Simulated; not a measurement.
# Lu4S6, PBE: a self-consistent calculation at fixed positions

Program: an electronic-structure code (development build), plane waves with its own PAW datasets. The cell is a known structure type with other elements put in, then strained and with its atoms displaced. It was generated, and needn't be a real material.

## Input

Lengths are in Å, energies in eV and positions fractional. Keys for the starting density, mixing and convergence are left out.

```yaml
crystal:
  lattice:
    - [6.512342, -0.002321, -0.003033]
    - [-3.258181, 5.696478, -0.014581]
    - [-3.259565, 1.882902, 5.981621]
  atoms:
    - { symbol: Lu, position: [0.350254, 0.625569, 0.050384] }
    - { symbol: Lu, position: [0.120881, 0.84994, 0.432667] }
    - { symbol: Lu, position: [0.642936, 0.371451, 0.963866] }
    - { symbol: Lu, position: [0.85932, 0.160822, 0.546763] }
    - { symbol: S, position: [0.572304, 0.765525, 0.763551] }
    - { symbol: S, position: [0.262402, 0.043792, 0.7537] }
    - { symbol: S, position: [0.95512, 0.461438, 0.755175] }
    - { symbol: S, position: [0.450849, 0.223132, 0.245835] }
    - { symbol: S, position: [0.755642, 0.937548, 0.258] }
    - { symbol: S, position: [0.046296, 0.537237, 0.268263] }
kpoints:
  mp_grid: { grid: [4, 4, 3], shift: [0.5, 0.5, 0.5] }
magnetization:
  spin_polarized: false
scf:
  occupations: { method: fermi_dirac }
  lower_state_search: "off"
hamiltonian:
  pseudopotentials: { kind: paw }
  xc: pbe
basis:
  ecutwfc: 420
```

## Result

- Free energy: -64360.7629 eV per cell, -6436.0763 eV per atom (its zero depends on the PAW datasets)
- Energy extrapolated to zero smearing: -64360.7629 eV per cell
- Valence electrons: 136
- k-points at the start of the run: 24
- Spin: not polarised

Electrons near each atom are the smooth valence density's integral over a sphere (radii in Å: Lu 1.40, S 1.32). The spheres may overlap, only waves up to 11 Å⁻¹ are summed, and the values aren't ionic charges.

| Atom | Electrons |
|---|---|
| Lu 1 | 22.95 |
| Lu 2 | 23.08 |
| Lu 3 | 23.06 |
| Lu 4 | 23.00 |
| S 5 | 5.54 |
| S 6 | 5.47 |
| S 7 | 5.51 |
| S 8 | 5.62 |
| S 9 | 5.57 |
| S 10 | 5.58 |

Long-wave Fourier components of the smooth valence density, as the integral over the cell of the density times exp(-iG·r), in electrons:

| h k l | d, Å | Re | Im |
|---|---|---|---|
| 0 0 1 | 5.985 | 1.24 | -4.49 |
| 0 1 0 | 5.438 | -4.98 | -0.54 |
| 1 -1 -1 | 5.391 | 6.51 | -0.29 |
| 1 0 0 | 5.386 | 3.34 | 1.92 |
| 0 1 1 | 4.797 | -33.4 | 0.21 |
| 1 0 -1 | 4.791 | -35.4 | -0.73 |
| 1 -1 0 | 4.789 | -19.5 | -1.51 |
| 0 1 -1 | 3.535 | -59.3 | 1.37 |
| 1 -1 -2 | 3.513 | -49.7 | -0.33 |
| 1 0 1 | 3.509 | -60.9 | -3.71 |
| 1 -2 -1 | 3.281 | 63.0 | 4.66 |
| 1 1 0 | 3.279 | 60.8 | 2.25 |
| 2 -1 -1 | 3.256 | 61.6 | 6.97 |
| 1 0 -2 | 3.036 | -2.35 | -1.44 |

This state isn't known to be the ground state.
